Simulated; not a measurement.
# O8Be6Sr2, PBEsol: a self-consistent calculation at fixed positions

Program: an electronic-structure code (development build), plane waves with its own PAW datasets. The cell is a slab in vacuum. It was generated, and needn't be a real material.

## Input

Lengths are in Å, energies in eV and positions fractional. Keys for the starting density, mixing and convergence are left out.

```yaml
crystal:
  lattice:
    - [4.525036, 0.0, 0.0]
    - [0.152534, 8.743065, 0.0]
    - [0.0, 0.0, 11.272891]
  atoms:
    - { symbol: O, position: [0.904842, 0.265093, 0.298187] }
    - { symbol: O, position: [0.441548, 0.750896, 0.171483] }
    - { symbol: Be, position: [0.902292, 0.008911, 0.058352] }
    - { symbol: Be, position: [0.904004, 0.486389, 0.063833] }
    - { symbol: O, position: [0.61969, 0.995428, 0.287201] }
    - { symbol: O, position: [0.065404, 0.500237, 0.17644] }
    - { symbol: O, position: [0.58603, 0.978932, 0.052528] }
    - { symbol: O, position: [0.595121, 0.519665, 0.287876] }
    - { symbol: O, position: [0.082504, 0.995433, 0.163717] }
    - { symbol: O, position: [0.607212, 0.495938, 0.054931] }
    - { symbol: Sr, position: [0.419859, 0.262235, 0.164406] }
    - { symbol: Sr, position: [0.919401, 0.760463, 0.290272] }
    - { symbol: Be, position: [0.433837, 0.578366, 0.16781] }
    - { symbol: Be, position: [0.433342, 0.928384, 0.172967] }
    - { symbol: Be, position: [0.953642, 0.056911, 0.280501] }
    - { symbol: Be, position: [0.92269, 0.446612, 0.288146] }
kpoints:
  mp_grid: { grid: [4, 2, 1], shift: [0.0, 0.5, 0.0] }
magnetization:
  spin_polarized: false
scf:
  occupations: { method: fermi_dirac }
  lower_state_search: "off"
hamiltonian:
  pseudopotentials: { kind: paw }
  xc: pbesol
basis:
  ecutwfc: 420
```

## Result

- Free energy: -12025.4979 eV per cell, -751.5936 eV per atom (its zero depends on the PAW datasets)
- Energy extrapolated to zero smearing: -12025.4974 eV per cell
- Valence electrons: 80
- k-points at the start of the run: 4
- Spin: not polarised

Electrons near each atom are the smooth valence density's integral over a sphere (radii in Å: O 0.95, Be 1.31, Sr 1.40). The spheres may overlap, only waves up to 11 Å⁻¹ are summed, and the values aren't ionic charges.

| Atom | Electrons |
|---|---|
| O 1 | 5.65 |
| O 2 | 5.82 |
| Be 3 | 4.33 |
| Be 4 | 4.86 |
| O 5 | 5.73 |
| O 6 | 5.91 |
| O 7 | 5.76 |
| O 8 | 5.74 |
| O 9 | 5.93 |
| O 10 | 5.83 |
| Sr 11 | 8.06 |
| Sr 12 | 8.12 |
| Be 13 | 4.63 |
| Be 14 | 4.85 |
| Be 15 | 3.66 |
| Be 16 | 4.52 |

Long-wave Fourier components of the smooth valence density, as its integral over the cell times exp(-iG·r), in electrons:

| h k l | d, Å | Re | Im |
|---|---|---|---|
| 0 0 1 | 11.273 | 21.8 | -61.8 |
| 0 1 0 | 8.743 | -0.66 | 1.85 |
| 0 1 1 | 6.909 | 2.00 | 0.64 |
| 0 1 -1 | 6.909 | -1.55 | -1.06 |
| 0 0 2 | 5.636 | -27.6 | -18.9 |
| 0 1 2 | 4.737 | 0.65 | -1.69 |
| 0 1 -2 | 4.737 | 1.40 | -1.63 |
| 1 0 0 | 4.524 | -7.74 | 10.8 |
| 0 2 0 | 4.372 | 12.8 | 3.92 |
| 1 0 1 | 4.199 | -3.28 | 0.01 |
| 1 0 -1 | 4.199 | -16.2 | -3.50 |
| 0 2 1 | 4.076 | 14.1 | -2.75 |
| 0 2 -1 | 4.076 | 9.29 | 6.72 |
| 1 1 0 | 4.047 | -0.88 | -1.47 |

This state isn't known to be the ground state.
